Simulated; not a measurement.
# La2SiBRe, PBE: a self-consistent calculation at fixed positions

Program: an electronic-structure code (development build), plane waves with its own PAW datasets. The cell is a crystal's, with a point defect. It was generated, and needn't be a real material.

## Input

Lengths are in Å, energies in eV and positions fractional. Keys for the starting density, mixing and convergence are left out.

```yaml
crystal:
  lattice:
    - [-0.014921, 0.010487, 4.193215]
    - [4.392148, -3.032952, 2.073226]
    - [4.397835, 3.019345, -2.104889]
  atoms:
    - { symbol: La, position: [0.516726, 0.704037, 0.713938] }
    - { symbol: La, position: [0.520813, 0.278532, 0.300939] }
    - { symbol: Si, position: [0.784611, 0.718901, 0.280791] }
    - { symbol: B, position: [0.197336, 0.294273, 0.706514] }
    - { symbol: Re, position: [0.005613, 0.990305, 0.000869] }
kpoints:
  mp_grid: { grid: [5, 4, 4], shift: [0.5, 0.5, 0.0] }
magnetization:
  spin_polarized: false
scf:
  occupations: { method: fermi_dirac, width: 0.0989 }
  lower_state_search: "off"
hamiltonian:
  pseudopotentials: { kind: paw }
  xc: pbe
basis:
  ecutwfc: 420
```

## Result

- Free energy: -24159.7020 eV per cell, -4831.9404 eV per atom (its zero depends on the PAW datasets)
- Energy extrapolated to zero smearing: -24159.6398 eV per cell
- Valence electrons: 44
- k-points at the start of the run: 40
- Spin: not polarised

Electrons near each atom are the smooth valence density's integral over a sphere (radii in Å: La 1.40, Si 1.40, B 1.15, Re 1.40). The spheres may overlap, only waves up to 11 Å⁻¹ are summed, and the values aren't ionic charges.

| Atom | Electrons |
|---|---|
| La 1 | 8.26 |
| La 2 | 8.25 |
| Si 3 | 3.39 |
| B 4 | 2.32 |
| Re 5 | 13.33 |

Long-wave Fourier components of the smooth valence density, as its integral over the cell times exp(-iG·r), in electrons:

| h k l | d, Å | Re | Im |
|---|---|---|---|
| 0 1 0 | 4.998 | 7.41 | 0.89 |
| 0 0 1 | 4.984 | 6.89 | -0.21 |
| 0 1 1 | 4.395 | 4.03 | 0.52 |
| 1 0 -1 | 3.795 | 9.36 | -0.58 |
| 1 1 0 | 3.774 | 9.17 | 0.03 |
| 1 0 0 | 3.457 | 0.42 | 0.77 |
| 1 1 -1 | 3.441 | 0.12 | 0.58 |
| 0 1 -1 | 3.031 | 14.1 | 1.75 |
| 1 -1 -1 | 2.727 | 13.7 | -1.69 |
| 1 0 -2 | 2.715 | 13.3 | 0.02 |
| 1 1 1 | 2.707 | 13.4 | -0.77 |
| 1 2 0 | 2.704 | 13.4 | 0.91 |
| 0 2 1 | 2.641 | 10.7 | 0.73 |
| 0 1 2 | 2.635 | 10.9 | 0.52 |

This state isn't known to be the ground state.
